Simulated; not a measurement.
# Ge2O4, a composed functional: a self-consistent calculation at fixed positions

Program: an electronic-structure code (development build), plane waves with its own PAW datasets. The cell is a known structure type with other elements put in, at an estimated volume. It was generated, and needn't be a real material.

## Input

Lengths are in Å, energies in eV and positions fractional. Keys for the starting density, mixing and convergence are left out.

```yaml
crystal:
  lattice:
    - [4.442987, 0.0, 0.0]
    - [0.0, 4.442987, 0.0]
    - [0.0, 0.0, 2.988092]
  atoms:
    - { symbol: Ge, position: [0.0, 0.0, 0.0] }
    - { symbol: Ge, position: [0.5, 0.5, 0.5] }
    - { symbol: O, position: [0.3065, 0.3065, 0.0] }
    - { symbol: O, position: [0.1935, 0.8065, 0.5] }
    - { symbol: O, position: [0.6935, 0.6935, 0.0] }
    - { symbol: O, position: [0.8065, 0.1935, 0.5] }
kpoints:
  mp_grid: { grid: [4, 4, 6], shift: [0.5, 0.5, 0.5] }
magnetization:
  spin_polarized: false
scf:
  occupations: { method: fermi_dirac, width: 0.1366 }
  lower_state_search: "off"
hamiltonian:
  pseudopotentials: { kind: paw }
  xc:
    exchange: { pbe: { weight: 1.0, kappa: 0.477, mu: 0.1642 } }
    correlation: { pbe: { weight: 1.0, beta: 0.0874 } }
basis:
  ecutwfc: 420
```

## Result

- Free energy: -10762.0898 eV per cell, -1793.6816 eV per atom (its zero depends on the PAW datasets)
- Energy extrapolated to zero smearing: -10762.0897 eV per cell
- Valence electrons: 52
- k-points at the start of the run: 9
- Spin: not polarised

Electrons near each atom are the smooth valence density's integral over a sphere (radii in Å: Ge 1.40, O 0.95). The spheres may overlap, only waves up to 11 Å⁻¹ are summed, and the values aren't ionic charges.

| Atom | Electrons |
|---|---|
| Ge 1 | 14.08 |
| Ge 2 | 14.08 |
| O 3 | 5.75 |
| O 4 | 5.75 |
| O 5 | 5.75 |
| O 6 | 5.75 |

Long-wave Fourier components of the smooth valence density, as its integral over the cell times exp(-iG·r), in electrons:

| h k l | d, Å | Re | Im |
|---|---|---|---|
| 1 1 0 | 3.142 | 21.5 | 0.00 |
| 1 -1 0 | 3.142 | 21.5 | 0.00 |
| 0 1 1 | 2.479 | 11.6 | 0.00 |
| 0 1 -1 | 2.479 | 11.6 | 0.00 |
| 1 0 1 | 2.479 | 11.6 | 0.00 |
| 1 0 -1 | 2.479 | 11.6 | 0.00 |
| 0 2 0 | 2.221 | 5.51 | 0.00 |
| 2 0 0 | 2.221 | 5.51 | 0.00 |
| 1 1 1 | 2.165 | -11.8 | 0.00 |
| 1 1 -1 | 2.165 | -11.8 | 0.00 |
| 1 -1 1 | 2.165 | 11.8 | 0.00 |
| 1 -1 -1 | 2.165 | 11.8 | 0.00 |
| 1 2 0 | 1.987 | 7.34 | 0.00 |
| 1 -2 0 | 1.987 | -7.34 | 0.00 |

This state isn't known to be the ground state.
